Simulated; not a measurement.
# BiGa, HSE06: a self-consistent calculation at fixed positions

Program: an electronic-structure code (development build), plane waves with its own PAW datasets. The cell is a known structure type with other elements put in, then strained and with its atoms displaced. It was generated, and needn't be a real material.

## Input

Lengths are in Å, energies in eV and positions fractional. Keys for the starting density, mixing and convergence are left out.

```yaml
crystal:
  lattice:
    - [0.113983, 2.946717, 2.951196]
    - [2.978195, -0.038972, 3.104151]
    - [2.846982, 2.968459, 0.092241]
  atoms:
    - { symbol: Bi, position: [0.992708, 0.999267, 0.010394] }
    - { symbol: Ga, position: [0.497412, 0.500873, 0.499105] }
kpoints:
  mp_grid: { grid: [3, 3, 3], shift: [0, 0, 0] }
magnetization:
  spin_polarized: false
scf:
  occupations: { method: fermi_dirac, width: 0.0222 }
hamiltonian:
  pseudopotentials: { kind: paw }
  xc: hse06
basis:
  ecutwfc: 420
```

## Result

The hybrid ran on the mesh above. Its free energy and density were then corrected to a 6×5×5 mesh, by adding the change that a PBE run showed between the two meshes.

- Free energy: -16183.3979 eV per cell, -8091.6990 eV per atom (its zero depends on the PAW datasets)
- Valence electrons: 28
- k-points at the start of the run: 14
- Spin: not polarised

Electrons near each atom are the smooth valence density's integral over a sphere (radii in Å: Bi 1.40, Ga 1.40). The spheres may overlap, only waves up to 11 Å⁻¹ are summed, and the values aren't ionic charges.

| Atom | Electrons |
|---|---|
| Bi 1 | 12.85 |
| Ga 2 | 11.87 |

Long-wave Fourier components of the smooth valence density, as its integral over the cell times exp(-iG·r), in electrons:

| h k l | d, Å | Re | Im |
|---|---|---|---|
| 0 1 0 | 3.514 | -0.62 | 0.10 |
| 1 1 1 | 3.455 | -0.67 | -0.29 |
| 0 0 1 | 3.308 | -0.82 | -0.63 |
| 1 0 0 | 3.277 | -0.86 | 0.24 |
| 1 0 1 | 2.977 | 16.8 | 0.05 |
| 1 1 0 | 2.973 | 16.8 | 0.49 |
| 0 1 1 | 2.848 | 16.2 | -0.45 |
| 1 2 1 | 2.149 | 12.2 | 0.03 |
| 0 1 -1 | 2.125 | 12.1 | 0.26 |
| 2 1 1 | 2.083 | 11.9 | 0.38 |
| 1 -1 0 | 2.063 | 11.7 | 0.34 |
| 1 1 2 | 2.053 | 11.6 | -0.21 |
| 1 0 -1 | 1.976 | 11.1 | 0.55 |
| 1 2 0 | 1.841 | -2.82 | 0.17 |

This state isn't known to be the ground state.
